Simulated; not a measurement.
# F6CuO2, PBE with on-site exact exchange: a self-consistent calculation at fixed positions

Program: an electronic-structure code (development build), plane waves with its own PAW datasets. The cell is a known structure type with other elements put in, at an estimated volume. It was generated, and needn't be a real material.

## Input

Lengths are in Å, energies in eV and positions fractional. Keys for the starting density, mixing and convergence are left out.

```yaml
crystal:
  lattice:
    - [4.80879233, 0.0, 0.0]
    - [-1.01077578, 4.72612487, 0.0]
    - [-0.05879758, -0.99209651, 4.77324433]
  atoms:
    - { symbol: F, position: [0.0836, 0.7671, 0.6794] }
    - { symbol: F, position: [0.9164, 0.2329, 0.3206] }
    - { symbol: F, position: [0.3057, 0.9531, 0.2026] }
    - { symbol: F, position: [0.6943, 0.0469, 0.7974] }
    - { symbol: Cu, position: [0.0, 0.0, 0.0] }
    - { symbol: O, position: [0.5392, 0.4276, 0.5536] }
    - { symbol: O, position: [0.4608, 0.5724, 0.4464] }
    - { symbol: F, position: [0.2282, 0.3219, 0.9101] }
    - { symbol: F, position: [0.7718, 0.6781, 0.0899] }
kpoints:
  mp_grid: { grid: [4, 4, 4], shift: [0.0, 0.0, 0.0] }
magnetization:
  spin_polarized: true
scf:
  occupations: { method: gaussian, width: 0.0159 }
hamiltonian:
  pseudopotentials: { kind: paw }
  xc: pbe
  hubbard:
    projectors: all-electron-ortho-atomic
    sites: [{ species: Cu, l: d, exx: { coeff: 0.11 } }]
basis:
  ecutwfc: 420
```

## Result

- Free energy: -12588.1480 eV per cell, -1398.6831 eV per atom (its zero depends on the PAW datasets)
- Energy extrapolated to zero smearing: -12588.1472 eV per cell
- Valence electrons: 73
- k-points at the start of the run: 36
- Spin: collinear
- Total spin moment of the cell: about 1.0 μB

Electrons near each atom are the smooth valence density's integral over a sphere (radii in Å: F 0.96, Cu 1.40, O 0.95). The spheres may overlap, only waves up to 11 Å⁻¹ are summed, and the values aren't ionic charges. The spin moments are the program's own, from other spheres that don't overlap.

| Atom | Electrons | Spin moment, μB |
|---|---|---|
| F 1 | 6.56 | -0.01 |
| F 2 | 6.56 | -0.01 |
| F 3 | 6.57 | -0.02 |
| F 4 | 6.57 | -0.02 |
| Cu 5 | 20.09 | 0.18 |
| O 6 | 6.22 | 0.21 |
| O 7 | 6.22 | 0.21 |
| F 8 | 6.56 | 0.00 |
| F 9 | 6.56 | 0.00 |

Eigenvalues of the Hubbard occupation matrices (spin up; spin down):

- Cu 5 3d: 0.72 0.76 0.99 0.99 0.99; 0.65 0.67 0.99 0.99 0.99

Long-wave Fourier components of the smooth valence density, as its integral over the cell times exp(-iG·r), in electrons:

| h k l | d, Å | Re | Im |
|---|---|---|---|
| 0 0 1 | 4.773 | 16.1 | 0.00 |
| 1 0 0 | 4.695 | 15.1 | 0.00 |
| 0 1 0 | 4.627 | 15.4 | 0.00 |
| 0 1 -1 | 3.722 | 21.7 | 0.00 |
| 1 -1 0 | 3.721 | 20.1 | 0.00 |
| 1 0 -1 | 3.444 | 18.6 | 0.00 |
| 1 0 1 | 3.258 | 18.6 | 0.00 |
| 1 -1 1 | 3.122 | 15.3 | 0.00 |
| 0 1 1 | 3.029 | 19.3 | 0.00 |
| 1 1 0 | 2.989 | 17.5 | 0.00 |
| 1 -1 -1 | 2.778 | 16.0 | 0.00 |
| 1 1 -1 | 2.748 | 14.9 | 0.00 |
| 0 0 2 | 2.387 | 8.33 | 0.00 |
| 1 1 1 | 2.362 | -21.1 | 0.00 |

This state isn't known to be the ground state.
